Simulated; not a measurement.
# C4B4Tb2, PBE: a self-consistent calculation at fixed positions

Program: an electronic-structure code (development build), plane waves with its own PAW datasets. The cell is strained, with displaced atoms. It was generated, and needn't be a real material.

## Input

Lengths are in Å, energies in eV and positions fractional. Keys for the starting density, mixing and convergence are left out.

```yaml
crystal:
  lattice:
    - [5.256282, 0.000762, -0.005225]
    - [0.000762, 5.245486, 0.002647]
    - [-0.003502, 0.001774, 3.517622]
  atoms:
    - { symbol: C, position: [0.183706, 0.648031, 0.459221] }
    - { symbol: C, position: [0.356622, 0.167237, 0.48606] }
    - { symbol: C, position: [0.822802, 0.35227, 0.501825] }
    - { symbol: C, position: [0.656466, 0.836049, 0.53937] }
    - { symbol: B, position: [0.338654, 0.879677, 0.499622] }
    - { symbol: B, position: [0.128592, 0.345376, 0.488856] }
    - { symbol: B, position: [0.655823, 0.136522, 0.503403] }
    - { symbol: B, position: [0.872442, 0.644478, 0.518878] }
    - { symbol: Tb, position: [0.977891, 0.983611, 0.995855] }
    - { symbol: Tb, position: [0.490611, 0.502805, 0.000715] }
kpoints:
  mp_grid: { grid: [4, 4, 5], shift: [0.5, 0.5, 0.5] }
magnetization:
  spin_polarized: false
scf:
  occupations: { method: fermi_dirac }
  lower_state_search: "off"
hamiltonian:
  pseudopotentials: { kind: paw }
  xc: pbe
basis:
  ecutwfc: 420
```

## Result

- Free energy: -21507.6540 eV per cell, -2150.7654 eV per atom (its zero depends on the PAW datasets)
- Energy extrapolated to zero smearing: -21506.9297 eV per cell
- Valence electrons: 66
- k-points at the start of the run: 40
- Spin: not polarised

Electrons near each atom are the smooth valence density's integral over a sphere (radii in Å: C 1.06, B 1.15, Tb 1.40). The spheres may overlap, only waves up to 11 Å⁻¹ are summed, and the values aren't ionic charges.

| Atom | Electrons |
|---|---|
| C 1 | 4.37 |
| C 2 | 4.42 |
| C 3 | 4.46 |
| C 4 | 4.32 |
| B 5 | 3.95 |
| B 6 | 3.80 |
| B 7 | 4.12 |
| B 8 | 3.89 |
| Tb 9 | 17.14 |
| Tb 10 | 17.10 |

Long-wave Fourier components of the smooth valence density, as its integral over the cell times exp(-iG·r), in electrons:

| h k l | d, Å | Re | Im |
|---|---|---|---|
| 1 0 0 | 5.256 | -0.57 | 1.32 |
| 0 1 0 | 5.245 | -0.24 | 1.62 |
| 1 1 0 | 3.713 | 20.8 | 3.92 |
| 1 -1 0 | 3.712 | 20.6 | 1.28 |
| 0 0 1 | 3.518 | 8.30 | 0.16 |
| 1 0 -1 | 2.926 | 1.80 | 0.90 |
| 0 1 1 | 2.923 | -0.30 | 2.57 |
| 1 0 1 | 2.921 | -1.20 | 0.76 |
| 0 1 -1 | 2.920 | 0.47 | 0.80 |
| 2 0 0 | 2.628 | 15.2 | 4.31 |
| 0 2 0 | 2.623 | 16.4 | 1.75 |
| 1 -1 -1 | 2.556 | 24.6 | 0.53 |
| 1 1 -1 | 2.555 | 23.2 | 3.19 |
| 1 1 1 | 2.553 | 24.0 | 2.41 |

This state isn't known to be the ground state.
